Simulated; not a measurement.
# O, PBE: a self-consistent calculation at fixed positions

Program: an electronic-structure code (development build), plane waves with its own PAW datasets. The system is an isolated atom, molecule or cluster in a periodic box.

## Input

Lengths are in Å, energies in eV and positions fractional. Keys for the starting density, mixing and convergence are left out.

```yaml
crystal:
  lattice:
    - [7.367226, 0.0, 0.0]
    - [0.0, 6.072703, 0.0]
    - [0.0, 0.0, 6.796984]
  atoms:
    - { symbol: O, position: [0.345975, 0.499064, 0.341124] }
kpoints:
  mp_grid: { grid: [1, 1, 1], shift: [0.0, 0.0, 0.0] }
magnetization:
  spin_polarized: false
scf:
  occupations: { method: fermi_dirac }
  lower_state_search: "off"
hamiltonian:
  pseudopotentials: { kind: paw }
  xc: pbe
basis:
  ecutwfc: 420
```

## Result

- Free energy: -560.3337 eV per cell, -560.3337 eV per atom (its zero depends on the PAW datasets)
- Energy extrapolated to zero smearing: -560.1427 eV per cell
- Valence electrons: 6
- k-points at the start of the run: 1
- Spin: not polarised

Electrons near each atom are the smooth valence density's integral over a sphere (radii in Å: O 0.95). The spheres may overlap, only waves up to 11 Å⁻¹ are summed, and the values aren't ionic charges.

| Atom | Electrons |
|---|---|
| O 1 | 5.00 |

Long-wave Fourier components of the smooth valence density, as its integral over the cell times exp(-iG·r), in electrons:

| h k l | d, Å | Re | Im |
|---|---|---|---|
| 1 0 0 | 7.367 | -3.19 | -4.63 |
| 0 0 1 | 6.797 | -3.01 | -4.67 |
| 0 1 0 | 6.073 | -5.46 | -0.03 |
| 1 0 1 | 4.996 | -2.01 | 4.82 |
| 1 0 -1 | 4.996 | 5.22 | -0.16 |
| 1 1 0 | 4.686 | 2.88 | 4.24 |
| 1 -1 0 | 4.686 | 2.93 | 4.21 |
| 0 1 1 | 4.529 | 2.72 | 4.28 |
| 0 1 -1 | 4.529 | 2.78 | -4.25 |
| 1 1 1 | 3.858 | 1.87 | -4.40 |
| 1 1 -1 | 3.858 | -4.78 | 0.12 |
| 1 -1 1 | 3.858 | 1.81 | -4.42 |
| 1 -1 -1 | 3.858 | -4.78 | 0.17 |
| 2 0 0 | 3.684 | -1.67 | 4.37 |

This state isn't known to be the ground state.
